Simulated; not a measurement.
# S2O8Ni2, a composed functional: a self-consistent calculation at fixed positions

Program: an electronic-structure code (development build), plane waves with its own PAW datasets. The cell is a known structure type with other elements put in, at an estimated volume. It was generated, and needn't be a real material.

## Input

Lengths are in Å, energies in eV and positions fractional. Keys for the starting density, mixing and convergence are left out.

```yaml
crystal:
  lattice:
    - [2.59078449, 3.95774763, 0.0]
    - [2.59078449, -3.95774763, 0.0]
    - [0.0, 0.0, -6.73692555]
  atoms:
    - { symbol: S, position: [0.35, 0.65, 0.75] }
    - { symbol: S, position: [0.65, 0.35, 0.25] }
    - { symbol: O, position: [0.25, 0.75, 0.942] }
    - { symbol: O, position: [0.75, 0.25, 0.442] }
    - { symbol: O, position: [0.75, 0.25, 0.058] }
    - { symbol: O, position: [0.25, 0.75, 0.558] }
    - { symbol: Ni, position: [0.0, 0.0, 0.0] }
    - { symbol: Ni, position: [0.0, 0.0, 0.5] }
    - { symbol: O, position: [0.719, 0.781, 0.75] }
    - { symbol: O, position: [0.281, 0.219, 0.25] }
    - { symbol: O, position: [0.781, 0.719, 0.25] }
    - { symbol: O, position: [0.219, 0.281, 0.75] }
kpoints:
  mp_grid: { grid: [4, 4, 3], shift: [0.5, 0.5, 0.0] }
magnetization:
  spin_polarized: false
scf:
  occupations: { method: gaussian, width: 0.2256 }
  lower_state_search: "off"
hamiltonian:
  pseudopotentials: { kind: paw }
  xc: { exchange: rpbe, correlation: lda }
basis:
  ecutwfc: 420
```

## Result

- Free energy: -18202.3056 eV per cell, -1516.8588 eV per atom (its zero depends on the PAW datasets)
- Energy extrapolated to zero smearing: -18202.1969 eV per cell
- Valence electrons: 96
- k-points at the start of the run: 12
- Spin: not polarised

Electrons near each atom are the smooth valence density's integral over a sphere (radii in Å: S 1.32, O 0.95, Ni 1.38). The spheres may overlap, only waves up to 11 Å⁻¹ are summed, and the values aren't ionic charges.

| Atom | Electrons |
|---|---|
| S 1 | 8.68 |
| S 2 | 8.68 |
| O 3 | 5.90 |
| O 4 | 5.90 |
| O 5 | 5.90 |
| O 6 | 5.90 |
| Ni 7 | 17.45 |
| Ni 8 | 17.45 |
| O 9 | 5.81 |
| O 10 | 5.81 |
| O 11 | 5.81 |
| O 12 | 5.81 |

Long-wave Fourier components of the smooth valence density, as its integral over the cell times exp(-iG·r), in electrons:

| h k l | d, Å | Re | Im |
|---|---|---|---|
| 0 1 0 | 4.335 | 26.4 | 0.00 |
| 1 0 0 | 4.335 | 26.4 | 0.00 |
| 1 -1 0 | 3.958 | 26.2 | 0.00 |
| 0 1 1 | 3.646 | -11.8 | 0.00 |
| 0 1 -1 | 3.646 | 11.8 | 0.00 |
| 1 0 1 | 3.646 | 11.8 | 0.00 |
| 1 0 -1 | 3.646 | -11.8 | 0.00 |
| 1 -1 1 | 3.413 | -12.4 | 0.00 |
| 1 -1 -1 | 3.413 | 12.4 | 0.00 |
| 0 0 2 | 3.369 | 18.2 | 0.00 |
| 0 1 2 | 2.660 | 27.6 | 0.00 |
| 0 1 -2 | 2.660 | 27.6 | 0.00 |
| 1 0 2 | 2.660 | 27.6 | 0.00 |
| 1 0 -2 | 2.660 | 27.6 | 0.00 |

This state isn't known to be the ground state.
